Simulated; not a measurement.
# B2Be4O6F2, PBE: a self-consistent calculation at fixed positions

Program: an electronic-structure code (development build), plane waves with its own PAW datasets. The cell is a slab in vacuum. It was generated, and needn't be a real material.

## Input

Lengths are in Å, energies in eV and positions fractional. Keys for the starting density, mixing and convergence are left out.

```yaml
crystal:
  lattice:
    - [7.59382, 0.0, 0.0]
    - [1.925191, -8.524796, 0.0]
    - [0.0, 0.0, 14.437394]
  atoms:
    - { symbol: B, position: [0.327596, 0.763274, 0.023951] }
    - { symbol: B, position: [0.057867, 0.302075, 0.093211] }
    - { symbol: Be, position: [0.660044, 0.699442, 0.034282] }
    - { symbol: Be, position: [0.978673, 0.819528, 0.013762] }
    - { symbol: Be, position: [0.719424, 0.351721, 0.086168] }
    - { symbol: Be, position: [0.408094, 0.241432, 0.101967] }
    - { symbol: O, position: [0.162809, 0.777256, 0.070152] }
    - { symbol: O, position: [0.473147, 0.783706, 0.069297] }
    - { symbol: O, position: [0.81408, 0.78483, 0.075876] }
    - { symbol: O, position: [0.214461, 0.27607, 0.050363] }
    - { symbol: O, position: [0.903303, 0.275416, 0.048486] }
    - { symbol: O, position: [0.571529, 0.269975, 0.043345] }
    - { symbol: F, position: [0.68964, 0.525079, 0.058808] }
    - { symbol: F, position: [0.426458, 0.062987, 0.133377] }
kpoints:
  mp_grid: { grid: [3, 2, 1], shift: [0.5, 0.5, 0.0] }
magnetization:
  spin_polarized: false
scf:
  occupations: { method: cold, width: 0.1027 }
  lower_state_search: "off"
hamiltonian:
  pseudopotentials: { kind: paw }
  xc: pbe
basis:
  ecutwfc: 420
```

## Result

- Free energy: -5706.0080 eV per cell, -407.5720 eV per atom (its zero depends on the PAW datasets)
- Energy extrapolated to zero smearing: -5706.0133 eV per cell
- Valence electrons: 64
- k-points at the start of the run: 3
- Spin: not polarised

Electrons near each atom are the smooth valence density's integral over a sphere (radii in Å: B 1.15, Be 1.31, O 0.95, F 0.96). The spheres may overlap, only waves up to 11 Å⁻¹ are summed, and the values aren't ionic charges.

| Atom | Electrons |
|---|---|
| B 1 | 4.23 |
| B 2 | 4.27 |
| Be 3 | 4.36 |
| Be 4 | 2.85 |
| Be 5 | 4.67 |
| Be 6 | 3.99 |
| O 7 | 5.76 |
| O 8 | 5.84 |
| O 9 | 5.63 |
| O 10 | 5.84 |
| O 11 | 5.81 |
| O 12 | 5.69 |
| F 13 | 6.83 |
| F 14 | 6.69 |

Long-wave Fourier components of the smooth valence density, as the integral over the cell of the density times exp(-iG·r), in electrons:

| h k l | d, Å | Re | Im |
|---|---|---|---|
| 0 0 1 | 14.437 | 56.2 | -25.5 |
| 0 1 0 | 8.525 | -0.51 | -1.72 |
| 1 0 0 | 7.407 | -8.33 | 2.12 |
| 0 1 1 | 7.341 | -3.03 | -3.75 |
| 0 1 -1 | 7.341 | -1.54 | 1.30 |
| 0 0 2 | 7.219 | 36.7 | -41.5 |
| 1 0 1 | 6.590 | -6.49 | 7.74 |
| 1 0 -1 | 6.590 | -5.80 | -2.20 |
| 1 1 0 | 6.323 | -4.83 | -9.82 |
| 1 1 1 | 5.792 | -6.03 | -3.72 |
| 1 1 -1 | 5.792 | 1.42 | -14.1 |
| 0 1 2 | 5.509 | -6.35 | -2.46 |
| 0 1 -2 | 5.509 | -5.57 | 1.56 |
| 1 0 2 | 5.170 | -0.68 | 10.6 |

This state isn't known to be the ground state.
